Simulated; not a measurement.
# NaMoF3, a composed functional: a self-consistent calculation at fixed positions

Program: an electronic-structure code (development build), plane waves with its own PAW datasets. The cell is a known structure type with other elements put in, then strained and with its atoms displaced. It was generated, and needn't be a real material.

## Input

Lengths are in Å, energies in eV and positions fractional. Keys for the starting density, mixing and convergence are left out.

```yaml
crystal:
  lattice:
    - [4.069643, 0.036811, -0.089567]
    - [0.036811, 3.954756, 0.078534]
    - [-0.089567, 0.078534, 3.993213]
  atoms:
    - { symbol: Na, position: [0.987018, 0.986014, 0.984567] }
    - { symbol: Mo, position: [0.506408, 0.49262, 0.493757] }
    - { symbol: F, position: [0.513169, 0.498732, 0.994874] }
    - { symbol: F, position: [0.987088, 0.489263, 0.508387] }
    - { symbol: F, position: [0.507573, 0.988201, 0.513246] }
kpoints:
  mp_grid: { grid: [5, 5, 5], shift: [0.0, 0.0, 0.0] }
magnetization:
  spin_polarized: false
scf:
  occupations: { method: fermi_dirac, width: 0.1362 }
  lower_state_search: "off"
hamiltonian:
  pseudopotentials: { kind: paw }
  xc:
    exchange: { pbe: { weight: 1.0, kappa: 0.536, mu: 0.2128 } }
    correlation: lyp
basis:
  ecutwfc: 420
```

## Result

- Free energy: -8848.8538 eV per cell, -1769.7708 eV per atom (its zero depends on the PAW datasets)
- Energy extrapolated to zero smearing: -8848.7198 eV per cell
- Valence electrons: 44
- k-points at the start of the run: 63
- Spin: not polarised

Electrons near each atom are the smooth valence density's integral over a sphere (radii in Å: Na 1.40, Mo 1.40, F 0.96). The spheres may overlap, only waves up to 11 Å⁻¹ are summed, and the values aren't ionic charges.

| Atom | Electrons |
|---|---|
| Na 1 | 8.20 |
| Mo 2 | 13.32 |
| F 3 | 6.79 |
| F 4 | 6.78 |
| F 5 | 6.80 |

Long-wave Fourier components of the smooth valence density, as its integral over the cell times exp(-iG·r), in electrons:

| h k l | d, Å | Re | Im |
|---|---|---|---|
| 1 0 0 | 4.066 | -8.64 | 2.27 |
| 0 0 1 | 3.988 | -8.53 | 1.34 |
| 0 1 0 | 3.952 | -8.52 | 0.18 |
| 1 0 -1 | 2.913 | 8.81 | -0.61 |
| 0 1 1 | 2.865 | 8.50 | 1.76 |
| 1 1 0 | 2.862 | 8.55 | -0.18 |
| 1 -1 0 | 2.806 | 8.41 | -0.57 |
| 1 0 1 | 2.785 | 8.20 | 0.57 |
| 0 1 -1 | 2.752 | 8.28 | -0.08 |
| 1 -1 -1 | 2.362 | 14.0 | -0.31 |
| 1 1 -1 | 2.328 | 13.8 | 1.56 |
| 1 1 1 | 2.322 | 13.7 | 1.28 |
| 1 -1 1 | 2.233 | 13.5 | -0.55 |
| 2 0 0 | 2.033 | 21.8 | 0.12 |

This state isn't known to be the ground state.
